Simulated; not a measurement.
# Sr2S10Si2, r2SCAN: a self-consistent calculation at fixed positions

Program: an electronic-structure code (development build), plane waves with its own PAW datasets. The cell is a known structure type with other elements put in, then strained and with its atoms displaced. It was generated, and needn't be a real material.

## Input

Lengths are in Å, energies in eV and positions fractional. Keys for the starting density, mixing and convergence are left out.

```yaml
crystal:
  lattice:
    - [-10.209509, -0.182551, -0.020611]
    - [-0.083763, -5.232457, 3.306912]
    - [0.096532, 4.96365, 2.878371]
  atoms:
    - { symbol: Sr, position: [0.995338, 0.022643, 0.984885] }
    - { symbol: Sr, position: [0.494919, 0.000668, 0.022678] }
    - { symbol: S, position: [0.27002, 0.614758, 0.301432] }
    - { symbol: S, position: [0.733953, 0.308852, 0.617643] }
    - { symbol: Si, position: [0.225683, 0.24272, 0.706501] }
    - { symbol: Si, position: [0.752251, 0.725052, 0.283571] }
    - { symbol: S, position: [0.575489, 0.94427, 0.492247] }
    - { symbol: S, position: [0.433128, 0.476862, 0.880504] }
    - { symbol: S, position: [0.929279, 0.929762, 0.456499] }
    - { symbol: S, position: [0.081388, 0.492381, 0.939535] }
    - { symbol: S, position: [0.231478, 0.885607, 0.684639] }
    - { symbol: S, position: [0.751203, 0.703851, 0.922142] }
    - { symbol: S, position: [0.245709, 0.177581, 0.305332] }
    - { symbol: S, position: [0.767043, 0.320207, 0.195515] }
kpoints:
  mp_grid: { grid: [2, 4, 4], shift: [0.0, 0.0, 0.5] }
magnetization:
  spin_polarized: false
scf:
  occupations: { method: fermi_dirac, width: 0.0319 }
  lower_state_search: "off"
hamiltonian:
  pseudopotentials: { kind: paw }
  xc: r2scan
basis:
  ecutwfc: 500
```

## Result

- Free energy: -17454.8385 eV per cell, -1246.7742 eV per atom (its zero depends on the PAW datasets)
- Energy extrapolated to zero smearing: -17454.8215 eV per cell
- Valence electrons: 88
- k-points at the start of the run: 16
- Spin: not polarised

Electrons near each atom are the smooth valence density's integral over a sphere (radii in Å: Sr 1.40, S 1.32, Si 1.40). The spheres may overlap, only waves up to 11 Å⁻¹ are summed, and the values aren't ionic charges.

| Atom | Electrons |
|---|---|
| Sr 1 | 8.04 |
| Sr 2 | 7.99 |
| S 3 | 5.16 |
| S 4 | 5.06 |
| Si 5 | 3.76 |
| Si 6 | 3.88 |
| S 7 | 5.31 |
| S 8 | 5.15 |
| S 9 | 5.40 |
| S 10 | 5.33 |
| S 11 | 5.55 |
| S 12 | 5.57 |
| S 13 | 5.39 |
| S 14 | 5.27 |

Long-wave Fourier components of the smooth valence density, as its integral over the cell times exp(-iG·r), in electrons:

| h k l | d, Å | Re | Im |
|---|---|---|---|
| 1 0 0 | 10.204 | 0.61 | -0.04 |
| 0 1 0 | 5.485 | 11.0 | -0.55 |
| 2 0 0 | 5.102 | -5.78 | -0.39 |
| 0 0 1 | 5.084 | 9.18 | -0.59 |
| 0 1 -1 | 5.082 | -2.21 | 1.30 |
| 1 1 0 | 4.859 | 0.00 | -0.22 |
| 1 -1 0 | 4.804 | 1.79 | 1.12 |
| 1 1 -1 | 4.615 | -5.64 | -4.24 |
| 1 0 -1 | 4.593 | -0.72 | -0.11 |
| 1 0 1 | 4.509 | 2.69 | -0.39 |
| 1 -1 1 | 4.485 | 5.42 | 2.97 |
| 2 1 0 | 3.762 | 12.7 | 1.39 |
| 2 -1 0 | 3.711 | 13.9 | -2.45 |
| 2 1 -1 | 3.667 | 2.60 | 1.83 |

This state isn't known to be the ground state.
